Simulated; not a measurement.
# Si3YO6, a composed functional: a self-consistent calculation at fixed positions

Program: an electronic-structure code (development build), plane waves with its own PAW datasets. The cell is a known structure type with other elements put in, at an estimated volume. It was generated, and needn't be a real material.

## Input

Lengths are in Å, energies in eV and positions fractional. Keys for the starting density, mixing and convergence are left out.

```yaml
crystal:
  lattice:
    - [3.855197, 2.705031, 0.0]
    - [3.855197, -2.705031, 0.0]
    - [1.89869, 0.0, -6.791183]
  atoms:
    - { symbol: Si, position: [0.709, 0.291, 0.5] }
    - { symbol: Si, position: [0.308, 0.196, 0.306] }
    - { symbol: Si, position: [0.804, 0.692, 0.694] }
    - { symbol: "Y", position: [0.0, 0.0, 0.0] }
    - { symbol: O, position: [0.395, 0.313, 0.451] }
    - { symbol: O, position: [0.687, 0.605, 0.549] }
    - { symbol: O, position: [0.498, 0.086, 0.124] }
    - { symbol: O, position: [0.914, 0.502, 0.876] }
    - { symbol: O, position: [0.793, 0.023, 0.684] }
    - { symbol: O, position: [0.977, 0.207, 0.316] }
kpoints:
  mp_grid: { grid: [3, 3, 2], shift: [0, 0, 0] }
magnetization:
  spin_polarized: false
scf:
  occupations: { method: fermi_dirac, width: 0.0424 }
hamiltonian:
  pseudopotentials: { kind: paw }
  xc:
    exchange: pbe
    correlation: pbe
    exx: [{ coeff: 0.244, omega: 0.823 }, { coeff: 0.083 }]
basis:
  ecutwfc: 420
```

## Result

The hybrid ran on the mesh above. Its free energy and density were then corrected to a 4×4×3 mesh, by adding the change that a PBE run showed between the two meshes.

- Free energy: -9164.1654 eV per cell, -916.4165 eV per atom (its zero depends on the PAW datasets)
- Valence electrons: 59
- k-points at the start of the run: 8
- Spin: not polarised

Electrons near each atom are the smooth valence density's integral over a sphere (radii in Å: Si 1.40, Y 1.40, O 0.95). The spheres may overlap, only waves up to 11 Å⁻¹ are summed, and the values aren't ionic charges.

| Atom | Electrons |
|---|---|
| Si 1 | 8.04 |
| Si 2 | 8.31 |
| Si 3 | 8.31 |
| Y 4 | 8.71 |
| O 5 | 6.17 |
| O 6 | 6.17 |
| O 7 | 5.93 |
| O 8 | 5.93 |
| O 9 | 6.09 |
| O 10 | 6.09 |

Long-wave Fourier components of the smooth valence density, as its integral over the cell times exp(-iG·r), in electrons:

| h k l | d, Å | Re | Im |
|---|---|---|---|
| 0 0 1 | 6.791 | -3.03 | 0.00 |
| 1 0 0 | 4.373 | 6.22 | 11.8 |
| 0 1 0 | 4.373 | 6.22 | -11.8 |
| 1 0 1 | 3.974 | -1.46 | 1.48 |
| 0 1 1 | 3.974 | -1.46 | -1.48 |
| 1 1 0 | 3.713 | -2.42 | 0.00 |
| 1 1 1 | 3.704 | -0.95 | 0.00 |
| 0 1 -1 | 3.437 | 18.6 | 7.63 |
| 1 0 -1 | 3.437 | 18.6 | -7.63 |
| 0 0 2 | 3.396 | 6.50 | 0.00 |
| 1 1 -1 | 2.941 | 1.49 | 0.00 |
| 1 1 2 | 2.929 | 8.50 | 0.00 |
| 0 1 2 | 2.915 | 2.08 | -8.04 |
| 1 0 2 | 2.915 | 2.08 | 8.04 |

This state isn't known to be the ground state.
